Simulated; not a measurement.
# GeS4Ni3, PBE: a self-consistent calculation at fixed positions

Program: an electronic-structure code (development build), plane waves with its own PAW datasets. The cell is a known structure type with other elements put in, at an estimated volume. It was generated, and needn't be a real material.

## Input

Lengths are in Å, energies in eV and positions fractional. Keys for the starting density, mixing and convergence are left out.

```yaml
crystal:
  lattice:
    - [0.0, 5.19108869, 0.0]
    - [5.19108869, 0.0, 0.0]
    - [2.59554484, 2.59554484, -5.19108869]
  atoms:
    - { symbol: Ge, position: [0.0, 0.0, 0.0] }
    - { symbol: S, position: [0.375, 0.375, 0.75] }
    - { symbol: S, position: [0.625, 0.125, 0.25] }
    - { symbol: S, position: [0.875, 0.875, 0.75] }
    - { symbol: S, position: [0.125, 0.625, 0.25] }
    - { symbol: Ni, position: [0.75, 0.25, 0.5] }
    - { symbol: Ni, position: [0.25, 0.75, 0.5] }
    - { symbol: Ni, position: [0.5, 0.5, 0.0] }
kpoints:
  mp_grid: { grid: [4, 4, 4], shift: [0.0, 0.0, 0.5] }
magnetization:
  spin_polarized: false
scf:
  occupations: { method: fermi_dirac }
hamiltonian:
  pseudopotentials: { kind: paw }
  xc: pbe
basis:
  ecutwfc: 420
```

## Result

- Free energy: -25424.9578 eV per cell, -3178.1197 eV per atom (its zero depends on the PAW datasets)
- Energy extrapolated to zero smearing: -25424.8363 eV per cell
- Valence electrons: 92
- k-points at the start of the run: 11
- Spin: not polarised

Electrons near each atom are the smooth valence density's integral over a sphere (radii in Å: Ge 1.40, S 1.32, Ni 1.38). The spheres may overlap, only waves up to 11 Å⁻¹ are summed, and the values aren't ionic charges.

| Atom | Electrons |
|---|---|
| Ge 1 | 13.25 |
| S 2 | 5.55 |
| S 3 | 5.55 |
| S 4 | 5.55 |
| S 5 | 5.55 |
| Ni 6 | 17.77 |
| Ni 7 | 17.77 |
| Ni 8 | 17.78 |

Long-wave Fourier components of the smooth valence density, as its integral over the cell times exp(-iG·r), in electrons:

| h k l | d, Å | Re | Im |
|---|---|---|---|
| 0 0 1 | 5.191 | -4.23 | 0.00 |
| 0 1 0 | 4.643 | -4.25 | 0.00 |
| 0 1 1 | 4.643 | -4.25 | 0.00 |
| 1 0 0 | 4.643 | -4.25 | 0.00 |
| 1 0 1 | 4.643 | -4.25 | 0.00 |
| 1 -1 0 | 3.671 | -4.22 | 0.00 |
| 1 1 1 | 3.671 | -4.22 | 0.00 |
| 1 -1 1 | 2.997 | 50.3 | 10.3 |
| 1 -1 -1 | 2.997 | 50.3 | -10.3 |
| 1 1 0 | 2.997 | 50.3 | 10.3 |
| 1 1 2 | 2.997 | 50.3 | -10.3 |
| 0 1 2 | 2.880 | -4.00 | 0.00 |
| 0 1 -1 | 2.880 | -4.00 | 0.00 |
| 1 0 2 | 2.880 | -4.00 | 0.00 |

This state isn't known to be the ground state.
